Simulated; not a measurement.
# Bi2O2Br2, a composed functional: a self-consistent calculation at fixed positions

Program: an electronic-structure code (development build), plane waves with its own PAW datasets. The cell matches entry 1010421 of the Crystallography Open Database, at 0.978 times its volume per atom.

## Input

Lengths are in Å, energies in eV and positions fractional. Keys for the starting density, mixing and convergence are left out.

```yaml
crystal:
  lattice:
    - [3.89125, 0.0, 0.0]
    - [0.0, 3.89125, 0.0]
    - [0.0, 0.0, 8.05052]
  atoms:
    - { symbol: Bi, position: [0.0, 0.5, 0.153] }
    - { symbol: Bi, position: [0.5, 0.0, 0.847] }
    - { symbol: O, position: [0.0, 0.0, 0.0] }
    - { symbol: O, position: [0.5, 0.5, 0.0] }
    - { symbol: Br, position: [0.0, 0.5, 0.65] }
    - { symbol: Br, position: [0.5, 0.0, 0.35] }
kpoints:
  mp_grid: { grid: [3, 3, 2], shift: [0, 0, 0] }
magnetization:
  spin_polarized: false
scf:
  occupations: { method: fermi_dirac }
hamiltonian:
  pseudopotentials: { kind: paw }
  xc:
    exchange: pbe
    correlation: pbe
    exx: { coeff: 0.364, omega: 0.1 }
basis:
  ecutwfc: 420
```

## Result

The hybrid ran on the mesh above. Its free energy and density were then corrected to a 5×5×3 mesh, by adding the change that a PBE run showed between the two meshes.

- Free energy: -31511.5140 eV per cell, -5251.9190 eV per atom (its zero depends on the PAW datasets)
- Valence electrons: 56
- k-points at the start of the run: 6
- Spin: not polarised

Electrons near each atom are the smooth valence density's integral over a sphere (radii in Å: Bi 1.40, O 0.95, Br 1.40). The spheres may overlap, only waves up to 11 Å⁻¹ are summed, and the values aren't ionic charges.

| Atom | Electrons |
|---|---|
| Bi 1 | 12.57 |
| Bi 2 | 12.57 |
| O 3 | 5.73 |
| O 4 | 5.73 |
| Br 5 | 6.12 |
| Br 6 | 6.12 |

Long-wave Fourier components of the smooth valence density, as its integral over the cell times exp(-iG·r), in electrons:

| h k l | d, Å | Re | Im |
|---|---|---|---|
| 0 0 1 | 8.050 | 19.5 | 0.00 |
| 0 0 2 | 4.025 | 0.70 | 0.00 |
| 0 1 1 | 3.503 | 0.00 | 8.77 |
| 0 1 -1 | 3.503 | 0.00 | -8.77 |
| 1 0 1 | 3.503 | 0.00 | -8.77 |
| 1 0 -1 | 3.503 | 0.00 | 8.77 |
| 0 1 2 | 2.798 | 0.00 | 18.3 |
| 0 1 -2 | 2.798 | 0.00 | -18.3 |
| 1 0 2 | 2.798 | 0.00 | -18.3 |
| 1 0 -2 | 2.798 | 0.00 | 18.3 |
| 1 1 0 | 2.752 | -10.5 | 0.00 |
| 1 -1 0 | 2.752 | -10.5 | 0.00 |
| 0 0 3 | 2.683 | -0.79 | 0.00 |
| 1 1 1 | 2.604 | 3.00 | 0.00 |

This state isn't known to be the ground state.
